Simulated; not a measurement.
# Al8Ag5Ca2, a composed functional: a self-consistent calculation at fixed positions

Program: an electronic-structure code (development build), plane waves with its own PAW datasets. The system is an isolated atom, molecule or cluster in a periodic box.

## Input

Lengths are in Å, energies in eV and positions fractional. Keys for the starting density, mixing and convergence are left out.

```yaml
crystal:
  lattice:
    - [15.126054, 0.0, 0.0]
    - [0.0, 15.3943, 0.0]
    - [0.0, 0.0, 16.426165]
  atoms:
    - { symbol: Al, position: [0.446909739, 0.583475529, 0.556467598] }
    - { symbol: Ag, position: [0.3601626, 0.57122175, 0.42672513] }
    - { symbol: Al, position: [0.287221865, 0.629428555, 0.553620199] }
    - { symbol: Al, position: [0.404411037, 0.717782981, 0.467738417] }
    - { symbol: Ca, position: [0.315257933, 0.402938523, 0.5304822] }
    - { symbol: Ca, position: [0.560244029, 0.590674039, 0.380235428] }
    - { symbol: Ag, position: [0.507290765, 0.435254614, 0.48762064] }
    - { symbol: Ag, position: [0.472484146, 0.282217019, 0.59221397] }
    - { symbol: Al, position: [0.507024305, 0.443922575, 0.652640416] }
    - { symbol: Al, position: [0.384577954, 0.356459274, 0.735511402] }
    - { symbol: Ag, position: [0.415259552, 0.71163622, 0.302691738] }
    - { symbol: Al, position: [0.422970373, 0.421504475, 0.356248612] }
    - { symbol: Ag, position: [0.712778135, 0.4803031, 0.439693901] }
    - { symbol: Al, position: [0.629138296, 0.538571141, 0.562118592] }
    - { symbol: Al, position: [0.36627402, 0.55977921, 0.264488598] }
kpoints:
  mp_grid: { grid: [1, 1, 1], shift: [0.0, 0.0, 0.0] }
magnetization:
  spin_polarized: true
scf:
  occupations: { method: fermi_dirac, width: 0.027 }
hamiltonian:
  pseudopotentials: { kind: paw }
  xc: { exchange: { pbe: 0.46, b88: 0.54 }, correlation: lyp }
basis:
  ecutwfc: 420
```

## Result

- Free energy: -45934.7779 eV per cell, -3062.3185 eV per atom (its zero depends on the PAW datasets)
- Energy extrapolated to zero smearing: -45934.7702 eV per cell
- Valence electrons: 139
- k-points at the start of the run: 1
- Spin: collinear
- Total spin moment of the cell: about -1.0 μB

Electrons near each atom are the smooth valence density's integral over a sphere (radii in Å: Al 1.40, Ag 1.40, Ca 1.40). The spheres may overlap, only waves up to 11 Å⁻¹ are summed, and the values aren't ionic charges. The spin moments are the program's own, from other spheres that don't overlap.

| Atom | Electrons | Spin moment, μB |
|---|---|---|
| Al 1 | 2.15 | -0.03 |
| Ag 2 | 18.34 | -0.02 |
| Al 3 | 1.96 | -0.05 |
| Al 4 | 2.00 | -0.01 |
| Ca 5 | 8.34 | -0.02 |
| Ca 6 | 8.39 | -0.04 |
| Ag 7 | 18.20 | -0.01 |
| Ag 8 | 17.95 | 0.00 |
| Al 9 | 1.93 | 0.02 |
| Al 10 | 1.69 | 0.01 |
| Ag 11 | 18.01 | -0.01 |
| Al 12 | 1.91 | -0.07 |
| Ag 13 | 17.97 | 0.00 |
| Al 14 | 1.89 | 0.02 |
| Al 15 | 1.86 | -0.07 |

Long-wave Fourier components of the smooth valence density, as its integral over the cell times exp(-iG·r), in electrons:

| h k l | d, Å | Re | Im |
|---|---|---|---|
| 0 0 1 | 16.426 | -106 | -26.3 |
| 0 1 0 | 15.394 | -93.9 | 1.45 |
| 1 0 0 | 15.126 | -99.1 | -21.7 |
| 0 1 1 | 11.232 | 112 | 27.9 |
| 0 1 -1 | 11.232 | 41.2 | -11.7 |
| 1 0 1 | 11.127 | 69.3 | 27.3 |
| 1 0 -1 | 11.127 | 77.2 | -5.93 |
| 1 1 0 | 10.789 | 71.8 | 7.32 |
| 1 -1 0 | 10.789 | 51.4 | 4.78 |
| 1 1 1 | 9.018 | -85.1 | -37.1 |
| 1 1 -1 | 9.018 | -22.8 | 15.6 |
| 1 -1 1 | 9.018 | -14.6 | 9.87 |
| 1 -1 -1 | 9.018 | -73.8 | 4.52 |
| 0 0 2 | 8.213 | 44.9 | 25.6 |

This state isn't known to be the ground state.
